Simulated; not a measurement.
# Au5Ba, r2SCAN: a self-consistent calculation at fixed positions

Program: an electronic-structure code (development build), plane waves with its own PAW datasets. The cell is a known structure type with other elements put in, at an estimated volume, with no exact symmetry. It was generated, and needn't be a real material.

## Input

Lengths are in Å, energies in eV and positions fractional. Keys for the starting density, mixing and convergence are left out.

```yaml
crystal:
  lattice:
    - [2.70312589, 4.7478971, 0.04233483]
    - [-2.81967751, 4.81518873, -0.08276353]
    - [0.09985803, -0.01863254, 4.41200999]
  atoms:
    - { symbol: Au, position: [0.326459, 0.303784, 0.996723] }
    - { symbol: Au, position: [0.693929, 0.655216, 0.038693] }
    - { symbol: Ba, position: [0.046586, 0.015615, 0.020956] }
    - { symbol: Au, position: [0.514586, 0.465957, 0.521626] }
    - { symbol: Au, position: [0.487424, 0.995362, 0.551795] }
    - { symbol: Au, position: [0.999809, 0.458322, 0.514594] }
kpoints:
  mp_grid: { grid: [4, 4, 4], shift: [0.0, 0.0, 0.0] }
magnetization:
  spin_polarized: false
scf:
  occupations: { method: gaussian, width: 0.0159 }
  lower_state_search: "off"
hamiltonian:
  pseudopotentials: { kind: paw }
  xc: r2scan
basis:
  ecutwfc: 500
```

## Result

- Free energy: -71782.6374 eV per cell, -11963.7729 eV per atom (its zero depends on the PAW datasets)
- Energy extrapolated to zero smearing: -71782.6370 eV per cell
- Valence electrons: 105
- k-points at the start of the run: 36
- Spin: not polarised

Electrons near each atom are the smooth valence density's integral over a sphere (radii in Å: Au 1.40, Ba 1.40). The spheres may overlap, only waves up to 11 Å⁻¹ are summed, and the values aren't ionic charges.

| Atom | Electrons |
|---|---|
| Au 1 | 18.25 |
| Au 2 | 18.10 |
| Ba 3 | 7.53 |
| Au 4 | 18.03 |
| Au 5 | 18.19 |
| Au 6 | 18.19 |

Long-wave Fourier components of the smooth valence density, as its integral over the cell times exp(-iG·r), in electrons:

| h k l | d, Å | Re | Im |
|---|---|---|---|
| 0 1 0 | 4.829 | -22.4 | -9.33 |
| 1 1 0 | 4.780 | -29.0 | -7.53 |
| 1 0 0 | 4.730 | -22.0 | -0.76 |
| 0 0 1 | 4.409 | -8.63 | 4.12 |
| 0 1 -1 | 3.329 | 2.10 | 1.09 |
| 1 0 1 | 3.283 | 8.63 | -5.19 |
| 1 1 -1 | 3.253 | 1.74 | 3.12 |
| 1 1 1 | 3.228 | -2.88 | -1.47 |
| 0 1 1 | 3.188 | 8.27 | 5.69 |
| 1 0 -1 | 3.170 | 2.28 | 3.05 |
| 1 2 0 | 2.789 | 11.7 | 3.13 |
| 1 -1 0 | 2.759 | 13.0 | -5.69 |
| 2 1 0 | 2.731 | 12.2 | -2.84 |
| 0 2 0 | 2.415 | 17.1 | 5.84 |

This state isn't known to be the ground state.
